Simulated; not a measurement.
# Ca4Cu2O6, PBE: a self-consistent calculation at fixed positions

Program: an electronic-structure code (development build), plane waves with its own PAW datasets. The cell matches entry 2002257 of the Crystallography Open Database, at 1.005 times its volume per atom.

## Input

Lengths are in Å, energies in eV and positions fractional. Keys for the starting density, mixing and convergence are left out.

```yaml
crystal:
  lattice:
    - [-6.12928556, 1.89252146, 1.6321057]
    - [6.12928556, -1.89252146, 1.6321057]
    - [12.25857112, 3.78504292, -3.2642114]
  atoms:
    - { symbol: Ca, position: [0.5, 0.65, 0.075] }
    - { symbol: Ca, position: [0.5, 0.65, 0.575] }
    - { symbol: Ca, position: [0.5, 0.35, 0.425] }
    - { symbol: Ca, position: [0.5, 0.35, 0.925] }
    - { symbol: Cu, position: [0.5, 0.0, 0.25], spin: 1.0 }
    - { symbol: Cu, position: [0.5, 0.0, 0.75], spin: 1.0 }
    - { symbol: O, position: [0.5, 0.84, 0.17] }
    - { symbol: O, position: [0.5, 0.84, 0.67] }
    - { symbol: O, position: [0.5, 0.16, 0.33] }
    - { symbol: O, position: [0.5, 0.16, 0.83] }
    - { symbol: O, position: [0.0, 0.0, 0.0] }
    - { symbol: O, position: [0.0, 0.0, 0.5] }
kpoints:
  mp_grid: { grid: [7, 6, 3], shift: [0.0, 0.5, 0.5] }
magnetization:
  spin_polarized: true
scf:
  occupations: { method: fermi_dirac, width: 0.0126 }
hamiltonian:
  pseudopotentials: { kind: paw }
  xc: pbe
basis:
  ecutwfc: 420
```

## Result

- Free energy: -23933.5710 eV per cell, -1994.4643 eV per atom (its zero depends on the PAW datasets)
- Energy extrapolated to zero smearing: -23933.5710 eV per cell
- Valence electrons: 114
- k-points at the start of the run: 63 (the crystal's symmetry wasn't imposed)
- Spin: collinear
- Total spin moment of the cell: about 0.0 μB

Electrons near each atom are the smooth valence density's integral over a sphere (radii in Å: Ca 1.40, Cu 1.40, O 0.95). The spheres may overlap, only waves up to 11 Å⁻¹ are summed, and the values aren't ionic charges. The spin moments are the program's own, from other spheres that don't overlap.

| Atom | Electrons | Spin moment, μB |
|---|---|---|
| Ca 1 | 8.62 | 0.00 |
| Ca 2 | 8.62 | 0.00 |
| Ca 3 | 8.62 | 0.00 |
| Ca 4 | 8.62 | 0.00 |
| Cu 5 | 19.31 | -0.26 |
| Cu 6 | 19.31 | 0.26 |
| O 7 | 5.66 | -0.04 |
| O 8 | 5.66 | 0.04 |
| O 9 | 5.66 | -0.04 |
| O 10 | 5.66 | 0.04 |
| O 11 | 5.72 | 0.00 |
| O 12 | 5.72 | 0.00 |

Long-wave Fourier components of the smooth valence density, as its integral over the cell times exp(-iG·r), in electrons:

| h k l | d, Å | Re | Im |
|---|---|---|---|
| 1 -1 -2 | 6.129 | 26.4 | 0.00 |
| 0 0 2 | 3.617 | -16.5 | 0.00 |
| 1 -1 0 | 3.617 | -16.5 | 0.00 |
| 0 1 0 | 3.154 | 35.0 | 0.00 |
| 1 0 -2 | 3.154 | 35.0 | 0.00 |
| 2 -2 -4 | 3.065 | 7.87 | 0.00 |
| 1 -1 -4 | 2.777 | -22.3 | 0.00 |
| 2 -2 -2 | 2.777 | -22.3 | 0.00 |
| 1 -2 -2 | 2.550 | 37.3 | 0.00 |
| 2 -1 -4 | 2.550 | 37.3 | 0.00 |
| 0 1 -2 | 2.472 | -52.8 | 0.00 |
| 1 0 0 | 2.472 | -52.8 | 0.00 |
| 0 1 2 | 2.292 | -6.33 | 0.00 |
| 1 0 -4 | 2.292 | -6.33 | 0.00 |

This state isn't known to be the ground state.
